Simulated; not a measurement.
# Pr2Pd6, PBE: a self-consistent calculation at fixed positions

Program: an electronic-structure code (development build), plane waves with its own PAW datasets. The cell matches entry 1523654 of the Crystallography Open Database, at 1.019 times its volume per atom.

## Input

Lengths are in Å, energies in eV and positions fractional. Keys for the starting density, mixing and convergence are left out.

```yaml
crystal:
  lattice:
    - [4.16481528, 4.16481528, 0.0]
    - [0.0, 4.16481528, 4.16481528]
    - [4.16481528, 0.0, 4.16481528]
  atoms:
    - { symbol: Pr, position: [0.0, 0.0, 0.0], spin: 2.0 }
    - { symbol: Pr, position: [0.5, 0.5, 0.5], spin: 2.0 }
    - { symbol: Pd, position: [0.0, 0.5, 0.0], spin: 1.0 }
    - { symbol: Pd, position: [0.5, 0.0, 0.5], spin: 1.0 }
    - { symbol: Pd, position: [0.0, 0.0, 0.5], spin: 1.0 }
    - { symbol: Pd, position: [0.5, 0.5, 0.0], spin: 1.0 }
    - { symbol: Pd, position: [0.0, 0.5, 0.5], spin: 1.0 }
    - { symbol: Pd, position: [0.5, 0.0, 0.0], spin: 1.0 }
kpoints:
  mp_grid: { grid: [4, 4, 4], shift: [0.0, 0.0, 0.0] }
magnetization:
  spin_polarized: true
scf:
  occupations: { method: fermi_dirac }
hamiltonian:
  pseudopotentials: { kind: paw }
  xc: pbe
basis:
  ecutwfc: 420
```

## Result

- Free energy: -55712.5757 eV per cell, -6964.0720 eV per atom (its zero depends on the PAW datasets)
- Energy extrapolated to zero smearing: -55712.3628 eV per cell
- Valence electrons: 134
- k-points at the start of the run: 36 (the crystal's symmetry wasn't imposed)
- Spin: collinear
- Total spin moment of the cell: about 3.5 μB

Electrons near each atom are the smooth valence density's integral over a sphere (radii in Å: Pr 1.40, Pd 1.40). The spheres may overlap, only waves up to 11 Å⁻¹ are summed, and the values aren't ionic charges. The spin moments are the program's own, from other spheres that don't overlap.

| Atom | Electrons | Spin moment, μB |
|---|---|---|
| Pr 1 | 10.58 | 1.80 |
| Pr 2 | 10.58 | 1.80 |
| Pd 3 | 17.29 | -0.04 |
| Pd 4 | 17.29 | -0.04 |
| Pd 5 | 17.29 | -0.04 |
| Pd 6 | 17.29 | -0.04 |
| Pd 7 | 17.29 | -0.04 |
| Pd 8 | 17.29 | -0.04 |

Long-wave Fourier components of the smooth valence density, as its integral over the cell times exp(-iG·r), in electrons:

| h k l | d, Å | Re | Im |
|---|---|---|---|
| 0 1 1 | 4.165 | -12.3 | 0.00 |
| 1 0 1 | 4.165 | -12.3 | 0.00 |
| 1 1 0 | 4.165 | -12.3 | 0.00 |
| 0 1 -1 | 2.945 | -12.1 | 0.00 |
| 1 0 -1 | 2.945 | -12.1 | 0.00 |
| 1 1 2 | 2.945 | -12.1 | 0.00 |
| 1 2 1 | 2.945 | -12.1 | 0.00 |
| 1 -1 0 | 2.945 | -12.1 | 0.00 |
| 2 1 1 | 2.945 | -12.1 | 0.00 |
| 0 0 2 | 2.405 | 64.0 | 0.00 |
| 0 2 0 | 2.405 | 64.0 | 0.00 |
| 2 0 0 | 2.405 | 64.0 | 0.00 |
| 2 2 2 | 2.405 | 64.0 | 0.00 |
| 0 2 2 | 2.082 | 52.5 | 0.00 |

This state isn't known to be the ground state. An open f shell has many self-consistent states, and a run often ends in a higher one.
